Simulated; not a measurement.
# F2, a composed functional: a self-consistent calculation at fixed positions

Program: an electronic-structure code (development build), plane waves with its own PAW datasets. The system is an isolated atom, molecule or cluster in a periodic box.

## Input

Lengths are in Å, energies in eV and positions fractional. Keys for the starting density, mixing and convergence are left out.

```yaml
crystal:
  lattice:
    - [11.160033, 0.0, 0.0]
    - [0.0, 11.185668, 0.0]
    - [0.0, 0.0, 11.617758]
  atoms:
    - { symbol: F, position: [0.496998968, 0.492483268, 0.541719125], spin: 1.0 }
    - { symbol: F, position: [0.503001032, 0.507516732, 0.458280875], spin: 1.0 }
kpoints:
  mp_grid: { grid: [1, 1, 1], shift: [0.0, 0.0, 0.0] }
magnetization:
  spin_polarized: true
scf:
  occupations: { method: gaussian, width: 0.0442 }
hamiltonian:
  pseudopotentials: { kind: paw }
  xc: { exchange: r2scan, correlation: pbesol }
basis:
  ecutwfc: 500
```

## Result

- Free energy: -1608.5067 eV per cell, -804.2534 eV per atom (its zero depends on the PAW datasets)
- Energy extrapolated to zero smearing: -1608.5067 eV per cell
- Valence electrons: 14
- k-points at the start of the run: 1
- Spin: collinear, with every site's spin moment under 0.01 μB

Electrons near each atom are the smooth valence density's integral over a sphere (radii in Å: F 0.96). The spheres may overlap, only waves up to 11 Å⁻¹ are summed, and the values aren't ionic charges.

| Atom | Electrons |
|---|---|
| F 1 | 8.44 |
| F 2 | 8.44 |

Long-wave Fourier components of the smooth valence density, as its integral over the cell times exp(-iG·r), in electrons:

| h k l | d, Å | Re | Im |
|---|---|---|---|
| 0 0 1 | 11.618 | -13.2 | 0.00 |
| 0 1 0 | 11.186 | -13.7 | 0.00 |
| 1 0 0 | 11.160 | -13.7 | 0.00 |
| 0 1 1 | 8.058 | 13.1 | 0.00 |
| 0 1 -1 | 8.058 | 12.8 | 0.00 |
| 1 0 1 | 8.048 | 13.0 | 0.00 |
| 1 0 -1 | 8.048 | 12.9 | 0.00 |
| 1 1 0 | 7.900 | 13.4 | 0.00 |
| 1 -1 0 | 7.900 | 13.4 | 0.00 |
| 1 1 1 | 6.533 | -12.9 | 0.00 |
| 1 1 -1 | 6.533 | -12.4 | 0.00 |
| 1 -1 1 | 6.533 | -12.6 | 0.00 |
| 1 -1 -1 | 6.533 | -12.8 | 0.00 |
| 0 0 2 | 5.809 | 11.1 | 0.00 |

This state isn't known to be the ground state.
